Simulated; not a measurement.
# SrF6Cr, r2SCAN +U: a self-consistent calculation at fixed positions

Program: an electronic-structure code (development build), plane waves with its own PAW datasets. The cell matches entry 1525279 of the Crystallography Open Database, at 1.043 times its volume per atom.

## Input

Lengths are in Å, energies in eV and positions fractional. Keys for the starting density, mixing and convergence are left out.

```yaml
crystal:
  lattice:
    - [3.60435055, 2.08097121, 2.31975373]
    - [-3.60435055, 2.08097121, 2.31975373]
    - [0.0, -4.16194241, 2.31975373]
  atoms:
    - { symbol: Sr, position: [0.5, 0.5, 0.5], spin: 0.0 }
    - { symbol: F, position: [0.263, 0.888, 0.263], spin: 0.0 }
    - { symbol: F, position: [0.263, 0.263, 0.888], spin: 0.0 }
    - { symbol: F, position: [0.888, 0.263, 0.263], spin: 0.0 }
    - { symbol: F, position: [0.737, 0.112, 0.737], spin: 0.0 }
    - { symbol: F, position: [0.112, 0.737, 0.737], spin: 0.0 }
    - { symbol: F, position: [0.737, 0.737, 0.112], spin: 0.0 }
    - { symbol: Cr, position: [0.0, 0.0, 0.0], spin: 3.0 }
kpoints:
  mp_grid: { grid: [4, 4, 4], shift: [0.0, 0.0, 0.0] }
magnetization:
  spin_polarized: true
scf:
  occupations: { method: fermi_dirac }
hamiltonian:
  pseudopotentials: { kind: paw }
  xc: r2scan
  hubbard:
    projectors: all-electron-ortho-atomic
    sites: [{ species: Cr, l: d, u_eff: 6.92 }]
total_charge: 1
basis:
  ecutwfc: 500
```

## Result

- Free energy: -11802.8368 eV per cell, -1475.3546 eV per atom (its zero depends on the PAW datasets)
- Energy extrapolated to zero smearing: -11802.7805 eV per cell
- Valence electrons: 65
- k-points at the start of the run: 36 (the crystal's symmetry wasn't imposed)
- Spin: collinear
- Total spin moment of the cell: about 1.0 μB

Electrons near each atom are the smooth valence density's integral over a sphere (radii in Å: Sr 1.40, F 0.96, Cr 1.40). The spheres may overlap, only waves up to 11 Å⁻¹ are summed, and the values aren't ionic charges. The spin moments are the program's own, from other spheres that don't overlap.

| Atom | Electrons | Spin moment, μB |
|---|---|---|
| Sr 1 | 7.86 | 0.00 |
| F 2 | 6.66 | -0.20 |
| F 3 | 6.68 | -0.18 |
| F 4 | 6.68 | -0.18 |
| F 5 | 6.66 | -0.20 |
| F 6 | 6.68 | -0.18 |
| F 7 | 6.68 | -0.18 |
| Cr 8 | 14.91 | 1.76 |

Eigenvalues of the Hubbard occupation matrices (spin up; spin down):

- Cr 8 3d: 0.29 0.34 0.39 0.91 0.97; 0.09 0.09 0.12 0.25 0.26

Long-wave Fourier components of the smooth valence density, as its integral over the cell times exp(-iG·r), in electrons:

| h k l | d, Å | Re | Im |
|---|---|---|---|
| 1 0 0 | 4.647 | 12.0 | 0.00 |
| 0 1 0 | 4.647 | 12.0 | 0.00 |
| 0 0 1 | 4.647 | 12.0 | 0.00 |
| 1 -1 0 | 3.604 | 10.6 | 0.00 |
| 1 0 -1 | 3.604 | 10.5 | 0.00 |
| 0 1 -1 | 3.604 | 10.6 | 0.00 |
| 0 1 1 | 3.039 | 15.7 | 0.00 |
| 1 0 1 | 3.039 | 15.7 | 0.00 |
| 1 1 0 | 3.039 | 15.7 | 0.00 |
| 1 -1 1 | 2.848 | 13.6 | 0.00 |
| 1 -1 -1 | 2.848 | 13.6 | 0.00 |
| 1 1 -1 | 2.848 | 13.6 | 0.00 |
| 2 0 0 | 2.324 | -5.96 | 0.00 |
| 0 2 0 | 2.324 | -5.90 | 0.00 |

This state isn't known to be the ground state.
